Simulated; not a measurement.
# S2Cu3Cl2Ga6, r2SCAN: a self-consistent calculation at fixed positions

Program: an electronic-structure code (development build), plane waves with its own PAW datasets. The cell is a known structure type with other elements put in, then strained and with its atoms displaced. It was generated, and needn't be a real material.

## Input

Lengths are in Å, energies in eV and positions fractional. Keys for the starting density, mixing and convergence are left out.

```yaml
crystal:
  lattice:
    - [4.736731, 3.2008, -0.004319]
    - [4.743208, -3.210108, -0.025708]
    - [2.80699, -0.027209, -7.701789]
  atoms:
    - { symbol: S, position: [0.876177, 0.828405, 0.728221] }
    - { symbol: S, position: [0.143346, 0.127528, 0.279841] }
    - { symbol: Cu, position: [0.00386, 0.022857, 0.986088] }
    - { symbol: Cu, position: [0.423771, 0.418491, 0.833365] }
    - { symbol: Cu, position: [0.568738, 0.563323, 0.167223] }
    - { symbol: Cl, position: [0.296783, 0.287299, 0.600552] }
    - { symbol: Cl, position: [0.717288, 0.733301, 0.342657] }
    - { symbol: Ga, position: [0.74673, 0.086316, 0.856427] }
    - { symbol: Ga, position: [0.887631, 0.280601, 0.131446] }
    - { symbol: Ga, position: [0.273555, 0.86733, 0.16009] }
    - { symbol: Ga, position: [0.092038, 0.731397, 0.868116] }
    - { symbol: Ga, position: [0.338268, 0.36347, 0.116701] }
    - { symbol: Ga, position: [0.646868, 0.631782, 0.86742] }
kpoints:
  mp_grid: { grid: [4, 4, 3], shift: [0.0, 0.0, 0.5] }
magnetization:
  spin_polarized: false
scf:
  occupations: { method: cold, width: 0.0235 }
  lower_state_search: "off"
hamiltonian:
  pseudopotentials: { kind: paw }
  xc: r2scan
basis:
  ecutwfc: 500
```

## Result

- Free energy: -46596.8784 eV per cell, -3584.3753 eV per atom (its zero depends on the PAW datasets)
- Energy extrapolated to zero smearing: -46596.8786 eV per cell
- Valence electrons: 161
- k-points at the start of the run: 26
- Spin: not polarised

Electrons near each atom are the smooth valence density's integral over a sphere (radii in Å: S 1.32, Cu 1.40, Cl 1.28, Ga 1.40). The spheres may overlap, only waves up to 11 Å⁻¹ are summed, and the values aren't ionic charges.

| Atom | Electrons |
|---|---|
| S 1 | 6.77 |
| S 2 | 6.37 |
| Cu 3 | 20.02 |
| Cu 4 | 19.38 |
| Cu 5 | 19.75 |
| Cl 6 | 6.14 |
| Cl 7 | 6.17 |
| Ga 8 | 13.74 |
| Ga 9 | 13.64 |
| Ga 10 | 13.59 |
| Ga 11 | 13.90 |
| Ga 12 | 12.70 |
| Ga 13 | 12.73 |

Long-wave Fourier components of the smooth valence density, as its integral over the cell times exp(-iG·r), in electrons:

| h k l | d, Å | Re | Im |
|---|---|---|---|
| 0 0 1 | 7.693 | 73.3 | 0.21 |
| 1 0 0 | 5.202 | -7.16 | -0.75 |
| 0 1 0 | 5.200 | -11.8 | -1.00 |
| 0 1 1 | 4.793 | -3.07 | 0.35 |
| 1 0 1 | 4.766 | -1.89 | 4.45 |
| 1 1 1 | 4.601 | -3.51 | -1.67 |
| 1 1 0 | 4.448 | 42.8 | 0.76 |
| 1 0 -1 | 3.963 | 10.5 | -1.61 |
| 0 1 -1 | 3.946 | 1.11 | -3.87 |
| 0 0 2 | 3.846 | -15.4 | 3.72 |
| 1 1 2 | 3.586 | -26.4 | 1.81 |
| 0 1 2 | 3.453 | 4.49 | -1.42 |
| 1 0 2 | 3.432 | 7.58 | 1.97 |
| 1 1 -1 | 3.378 | 80.1 | 0.05 |

This state isn't known to be the ground state.
